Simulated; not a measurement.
# P2Sb2Ta2, r2SCAN: a self-consistent calculation at fixed positions

Program: an electronic-structure code (development build), plane waves with its own PAW datasets. The cell is a known structure type with other elements put in, then strained and with its atoms displaced. It was generated, and needn't be a real material.

## Input

Lengths are in Å, energies in eV and positions fractional. Keys for the starting density, mixing and convergence are left out.

```yaml
crystal:
  lattice:
    - [3.700711, 0.003718, 0.00133]
    - [0.003718, 3.696859, 0.002887]
    - [0.002987, 0.006482, 8.325212]
  atoms:
    - { symbol: P, position: [0.045668, 0.975205, 0.0405] }
    - { symbol: P, position: [0.464176, 0.532891, 0.013502] }
    - { symbol: Sb, position: [0.502619, 0.090216, 0.618737] }
    - { symbol: Sb, position: [0.935928, 0.522923, 0.361366] }
    - { symbol: Ta, position: [0.534508, 0.009268, 0.258505] }
    - { symbol: Ta, position: [0.000348, 0.466659, 0.729718] }
kpoints:
  mp_grid: { grid: [5, 5, 2], shift: [0.0, 0.0, 0.5] }
magnetization:
  spin_polarized: false
scf:
  occupations: { method: gaussian, width: 0.0196 }
  lower_state_search: "off"
hamiltonian:
  pseudopotentials: { kind: paw }
  xc: r2scan
total_charge: 1
basis:
  ecutwfc: 500
```

## Result

- Free energy: -34417.4792 eV per cell, -5736.2465 eV per atom (its zero depends on the PAW datasets)
- Energy extrapolated to zero smearing: -34417.4789 eV per cell
- Valence electrons: 65
- k-points at the start of the run: 25
- Spin: not polarised

Electrons near each atom are the smooth valence density's integral over a sphere (radii in Å: P 1.39, Sb 1.40, Ta 1.40). The spheres may overlap, only waves up to 11 Å⁻¹ are summed, and the values aren't ionic charges.

| Atom | Electrons |
|---|---|
| P 1 | 4.58 |
| P 2 | 4.49 |
| Sb 3 | 13.44 |
| Sb 4 | 13.43 |
| Ta 5 | 11.34 |
| Ta 6 | 11.08 |

Long-wave Fourier components of the smooth valence density, as its integral over the cell times exp(-iG·r), in electrons:

| h k l | d, Å | Re | Im |
|---|---|---|---|
| 0 0 1 | 8.325 | -12.6 | -2.74 |
| 0 0 2 | 4.163 | -13.0 | -3.37 |
| 1 0 0 | 3.701 | -0.74 | 4.76 |
| 0 1 0 | 3.697 | -1.24 | -5.40 |
| 1 0 1 | 3.383 | 5.00 | -2.99 |
| 1 0 -1 | 3.381 | -3.61 | -4.51 |
| 0 1 1 | 3.381 | 6.62 | 1.94 |
| 0 1 -1 | 3.377 | -5.23 | 5.94 |
| 0 0 3 | 2.775 | 18.0 | 1.41 |
| 1 0 2 | 2.767 | -5.51 | 10.7 |
| 0 1 2 | 2.766 | -4.33 | -11.9 |
| 1 0 -2 | 2.765 | 1.51 | -15.7 |
| 0 1 -2 | 2.762 | 7.29 | 14.9 |
| 1 1 0 | 2.618 | -22.3 | 2.52 |

This state isn't known to be the ground state.
